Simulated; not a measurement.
# Ga4Tl2, a composed functional: a self-consistent calculation at fixed positions

Program: an electronic-structure code (development build), plane waves with its own PAW datasets. The cell is a known structure type with other elements put in, at an estimated volume. It was generated, and needn't be a real material.

## Input

Lengths are in Å, energies in eV and positions fractional. Keys for the starting density, mixing and convergence are left out.

```yaml
crystal:
  lattice:
    - [0.0, 4.344686, 0.0]
    - [7.013067, -2.172343, 0.0]
    - [0.0, 0.0, -4.485012]
  atoms:
    - { symbol: Ga, position: [0.0, 0.0, 0.0] }
    - { symbol: Ga, position: [0.176, 0.352, 0.5] }
    - { symbol: Ga, position: [0.824, 0.648, 0.5] }
    - { symbol: Ga, position: [0.5, 0.0, 0.5] }
    - { symbol: Tl, position: [0.351, 0.702, 0.0] }
    - { symbol: Tl, position: [0.649, 0.298, 0.0] }
kpoints:
  mp_grid: { grid: [3, 2, 2], shift: [0, 0, 0] }
magnetization:
  spin_polarized: false
scf:
  occupations: { method: fermi_dirac }
hamiltonian:
  pseudopotentials: { kind: paw }
  xc: { preset: r2scan0, exx: 0.392 }
basis:
  ecutwfc: 500
```

## Result

The hybrid ran on the mesh above. Its free energy and density were then corrected to a 4×3×4 mesh, by adding the change that an r2SCAN run showed between the two meshes.

- Free energy: -38061.1638 eV per cell, -6343.5273 eV per atom (its zero depends on the PAW datasets)
- Valence electrons: 78
- k-points at the start of the run: 8
- Spin: not polarised

Electrons near each atom are the smooth valence density's integral over a sphere (radii in Å: Ga 1.40, Tl 1.40). The spheres may overlap, only waves up to 11 Å⁻¹ are summed, and the values aren't ionic charges.

| Atom | Electrons |
|---|---|
| Ga 1 | 11.76 |
| Ga 2 | 11.70 |
| Ga 3 | 11.70 |
| Ga 4 | 11.74 |
| Tl 5 | 11.36 |
| Tl 6 | 11.36 |

Long-wave Fourier components of the smooth valence density, as its integral over the cell times exp(-iG·r), in electrons:

| h k l | d, Å | Re | Im |
|---|---|---|---|
| 0 1 0 | 7.013 | 2.87 | 0.00 |
| 0 0 1 | 4.485 | -2.52 | 0.00 |
| 1 0 0 | 4.150 | -1.42 | 0.00 |
| 1 -1 0 | 4.150 | -1.42 | 0.00 |
| 0 1 1 | 3.778 | 7.00 | 0.00 |
| 0 1 -1 | 3.778 | 7.00 | 0.00 |
| 0 2 0 | 3.506 | 0.76 | 0.00 |
| 1 1 0 | 3.183 | -4.45 | 0.00 |
| 1 -2 0 | 3.183 | -4.43 | 0.00 |
| 1 0 1 | 3.046 | 1.72 | 0.00 |
| 1 0 -1 | 3.046 | 1.72 | 0.00 |
| 1 -1 1 | 3.046 | 1.72 | 0.00 |
| 1 -1 -1 | 3.046 | 1.72 | 0.00 |
| 0 2 1 | 2.763 | -5.45 | 0.00 |

This state isn't known to be the ground state.
